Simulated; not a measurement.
# MoOs3, a composed functional: a self-consistent calculation at fixed positions

Program: an electronic-structure code (development build), plane waves with its own PAW datasets. The cell is a known structure type with other elements put in, at an estimated volume. It was generated, and needn't be a real material.

## Input

Lengths are in Å, energies in eV and positions fractional. Keys for the starting density, mixing and convergence are left out.

```yaml
crystal:
  lattice:
    - [0.0, 0.0, 4.7284397]
    - [2.70587084, 0.0, 0.0]
    - [1.35293592, 4.40141915, -2.36422035]
  atoms:
    - { symbol: Mo, position: [0.981, 0.0, 0.0] }
    - { symbol: Os, position: [0.5, 0.5, 0.0] }
    - { symbol: Os, position: [0.062, 0.2455, 0.509] }
    - { symbol: Os, position: [0.553, 0.7545, 0.491] }
kpoints:
  mp_grid: { grid: [4, 7, 4], shift: [0.0, 0.0, 0.5] }
magnetization:
  spin_polarized: false
scf:
  occupations: { method: fermi_dirac }
  lower_state_search: "off"
hamiltonian:
  pseudopotentials: { kind: paw }
  xc:
    exchange: { pbe: { weight: 1.0, kappa: 1.044, mu: 0.202 } }
    correlation: lyp
basis:
  ecutwfc: 420
```

## Result

- Free energy: -38992.9653 eV per cell, -9748.2413 eV per atom (its zero depends on the PAW datasets)
- Energy extrapolated to zero smearing: -38992.9140 eV per cell
- Valence electrons: 62
- k-points at the start of the run: 36
- Spin: not polarised

Electrons near each atom are the smooth valence density's integral over a sphere (radii in Å: Mo 1.40, Os 1.40). The spheres may overlap, only waves up to 11 Å⁻¹ are summed, and the values aren't ionic charges.

| Atom | Electrons |
|---|---|
| Mo 1 | 13.13 |
| Os 2 | 15.27 |
| Os 3 | 15.23 |
| Os 4 | 15.23 |

Long-wave Fourier components of the smooth valence density, as its integral over the cell times exp(-iG·r), in electrons:

| h k l | d, Å | Re | Im |
|---|---|---|---|
| 0 0 1 | 4.401 | -1.65 | 0.00 |
| 1 0 -1 | 4.165 | -1.96 | 0.59 |
| 1 0 0 | 4.165 | -1.96 | 0.59 |
| 0 1 0 | 2.586 | -0.71 | 0.00 |
| 0 1 1 | 2.586 | -0.71 | 0.00 |
| 1 0 1 | 2.493 | -0.73 | 1.92 |
| 1 0 -2 | 2.493 | -0.73 | 1.92 |
| 2 0 -1 | 2.364 | 2.16 | 10.2 |
| 1 -1 -1 | 2.349 | 7.57 | -11.8 |
| 1 1 0 | 2.349 | 7.57 | -11.8 |
| 0 0 2 | 2.201 | 23.1 | 0.00 |
| 2 0 -2 | 2.083 | 18.2 | -6.11 |
| 2 0 0 | 2.083 | 18.2 | -6.11 |
| 1 1 -1 | 2.072 | 13.8 | 10.7 |

This state isn't known to be the ground state.
